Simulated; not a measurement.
# KNbO3, ωPBEh: a self-consistent calculation at fixed positions

Program: an electronic-structure code (development build), plane waves with its own PAW datasets. The cell is strained, with displaced atoms. It was generated, and needn't be a real material.

## Input

Lengths are in Å, energies in eV and positions fractional. Keys for the starting density, mixing and convergence are left out.

```yaml
crystal:
  lattice:
    - [4.327599, -0.079909, 0.076935]
    - [-0.078773, 4.016258, 0.004831]
    - [0.068797, 0.005005, 4.172899]
  atoms:
    - { symbol: K, position: [0.88256, 0.02515, 0.912606] }
    - { symbol: Nb, position: [0.424945, 0.508249, 0.408358], spin: 1.0 }
    - { symbol: O, position: [0.390686, 0.979594, 0.369458] }
    - { symbol: O, position: [0.360373, 0.555005, 0.861523] }
    - { symbol: O, position: [0.926567, 0.477995, 0.391687] }
kpoints:
  mp_grid: { grid: [3, 3, 3], shift: [0, 0, 0] }
magnetization:
  spin_polarized: true
scf:
  occupations: { method: fermi_dirac, width: 0.1233 }
hamiltonian:
  pseudopotentials: { kind: paw }
  xc: wpbeh
basis:
  ecutwfc: 420
```

## Result

The hybrid ran on the mesh above. Its free energy and density were then corrected to a 4×5×4 mesh, by adding the change that a PBE run showed between the two meshes.

- Free energy: -7799.0094 eV per cell, -1559.8019 eV per atom (its zero depends on the PAW datasets)
- Valence electrons: 40
- k-points at the start of the run: 14
- Spin: collinear, with every site's spin moment under 0.01 μB

Electrons near each atom are the smooth valence density's integral over a sphere (radii in Å: K 1.40, Nb 1.40, O 0.95). The spheres may overlap, only waves up to 11 Å⁻¹ are summed, and the values aren't ionic charges.

| Atom | Electrons |
|---|---|
| K 1 | 7.88 |
| Nb 2 | 11.44 |
| O 3 | 5.75 |
| O 4 | 5.70 |
| O 5 | 5.65 |

Long-wave Fourier components of the smooth valence density, as the integral over the cell of the density times exp(-iG·r), in electrons:

| h k l | d, Å | Re | Im |
|---|---|---|---|
| 1 0 0 | 4.323 | -5.69 | -4.69 |
| 0 0 1 | 4.171 | -6.09 | -4.46 |
| 0 1 0 | 4.014 | -7.07 | 1.19 |
| 1 0 1 | 3.055 | 3.99 | 6.51 |
| 1 -1 0 | 2.999 | 2.14 | 7.63 |
| 1 0 -1 | 2.951 | 6.82 | 0.66 |
| 0 1 1 | 2.897 | 6.60 | 2.34 |
| 0 1 -1 | 2.887 | 7.63 | -2.13 |
| 1 1 0 | 2.887 | 6.91 | 1.70 |
| 1 -1 1 | 2.460 | -0.95 | 9.89 |
| 1 -1 -1 | 2.411 | 9.50 | 0.53 |
| 1 1 1 | 2.403 | 0.38 | 10.5 |
| 1 1 -1 | 2.346 | 9.85 | -0.68 |
| 2 0 0 | 2.162 | 4.93 | 16.1 |

This state isn't known to be the ground state.
